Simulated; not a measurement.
# Cl8K4Ti2, a composed functional +U: a self-consistent calculation at fixed positions

Program: an electronic-structure code (development build), plane waves with its own PAW datasets. The cell is a known structure type with other elements put in, at an estimated volume. It was generated, and needn't be a real material.

## Input

Lengths are in Å, energies in eV and positions fractional. Keys for the starting density, mixing and convergence are left out.

```yaml
crystal:
  lattice:
    - [7.01558939, 7.01558939, 0.0]
    - [0.0, 7.01558939, 4.07371275]
    - [7.01558939, 0.0, 4.07371275]
  symmetry: { detect: false, time_reversal: true }
  atoms:
    - { symbol: Cl, position: [0.23214, 0.0, 0.0] }
    - { symbol: Cl, position: [0.73214, 0.5, 0.5] }
    - { symbol: Cl, position: [0.0, 0.23214, 0.76786] }
    - { symbol: Cl, position: [0.5, 0.73214, 0.26786] }
    - { symbol: Cl, position: [0.26786, 0.5, 0.5] }
    - { symbol: Cl, position: [0.76786, 0.0, 0.0] }
    - { symbol: Cl, position: [0.0, 0.76786, 0.23214] }
    - { symbol: Cl, position: [0.5, 0.26786, 0.73214] }
    - { symbol: K, position: [0.0, 0.5, 0.0] }
    - { symbol: K, position: [0.5, 0.0, 0.5] }
    - { symbol: K, position: [0.0, 0.0, 0.5] }
    - { symbol: K, position: [0.5, 0.5, 0.0] }
    - { symbol: Ti, position: [0.0, 0.0, 0.0], spin: 1.0 }
    - { symbol: Ti, position: [0.5, 0.5, 0.5], spin: -1.0 }
kpoints:
  mp_grid: { grid: [3, 3, 3], shift: [0.0, 0.0, 0.0] }
magnetization:
  spin_polarized: true
scf:
  occupations: { method: gaussian, width: 0.1071 }
  lower_state_search: "off"
hamiltonian:
  pseudopotentials: { kind: paw }
  xc:
    exchange: { pbe: { weight: 1.0, kappa: 1.271, mu: 0.1979 } }
    correlation: { pbe: 1.0 }
  hubbard:
    projectors: all-electron-ortho-atomic
    sites: [{ l: d, u_eff: 2.89, site: 12 }, { l: d, u_eff: 2.89, site: 13 }]
basis:
  ecutwfc: 420
```

## Result

- Free energy: -19769.2014 eV per cell, -1412.0858 eV per atom (its zero depends on the PAW datasets)
- Energy extrapolated to zero smearing: -19769.2014 eV per cell
- Valence electrons: 116
- k-points at the start of the run: 14
- Spin: collinear
- Total spin moment of the cell: about 0.0 μB

Electrons near each atom are the smooth valence density's integral over a sphere (radii in Å: Cl 1.28, K 1.40, Ti 1.40). The spheres may overlap, only waves up to 11 Å⁻¹ are summed, and the values aren't ionic charges. The spin moments are the program's own, from other spheres that don't overlap.

| Atom | Electrons | Spin moment, μB |
|---|---|---|
| Cl 1 | 6.32 | -0.01 |
| Cl 2 | 6.32 | 0.01 |
| Cl 3 | 6.32 | -0.01 |
| Cl 4 | 6.32 | 0.01 |
| Cl 5 | 6.32 | 0.01 |
| Cl 6 | 6.32 | -0.01 |
| Cl 7 | 6.32 | -0.01 |
| Cl 8 | 6.32 | 0.01 |
| K 9 | 7.83 | 0.00 |
| K 10 | 7.83 | 0.00 |
| K 11 | 7.83 | 0.00 |
| K 12 | 7.83 | 0.00 |
| Ti 13 | 11.12 | 1.28 |
| Ti 14 | 11.12 | -1.28 |

Long-wave Fourier components of the smooth valence density, as its integral over the cell times exp(-iG·r), in electrons:

| h k l | d, Å | Re | Im |
|---|---|---|---|
| 1 0 1 | 7.016 | 26.9 | 0.00 |
| 1 1 0 | 7.016 | 26.9 | 0.00 |
| 2 1 1 | 4.961 | -7.92 | 0.00 |
| 0 1 -1 | 4.961 | -7.92 | 0.00 |
| 0 1 1 | 4.074 | 31.9 | 0.00 |
| 1 0 2 | 3.897 | 0.05 | 0.00 |
| 1 -1 1 | 3.897 | 0.05 | 0.00 |
| 2 0 1 | 3.897 | 0.05 | 0.00 |
| 2 1 2 | 3.897 | 0.05 | 0.00 |
| 1 1 -1 | 3.897 | -0.05 | 0.00 |
| 1 2 0 | 3.897 | -0.05 | 0.00 |
| 2 1 0 | 3.897 | -0.05 | 0.00 |
| 2 2 1 | 3.897 | -0.05 | 0.00 |
| 1 0 -1 | 3.523 | 20.2 | 0.00 |

This state isn't known to be the ground state.
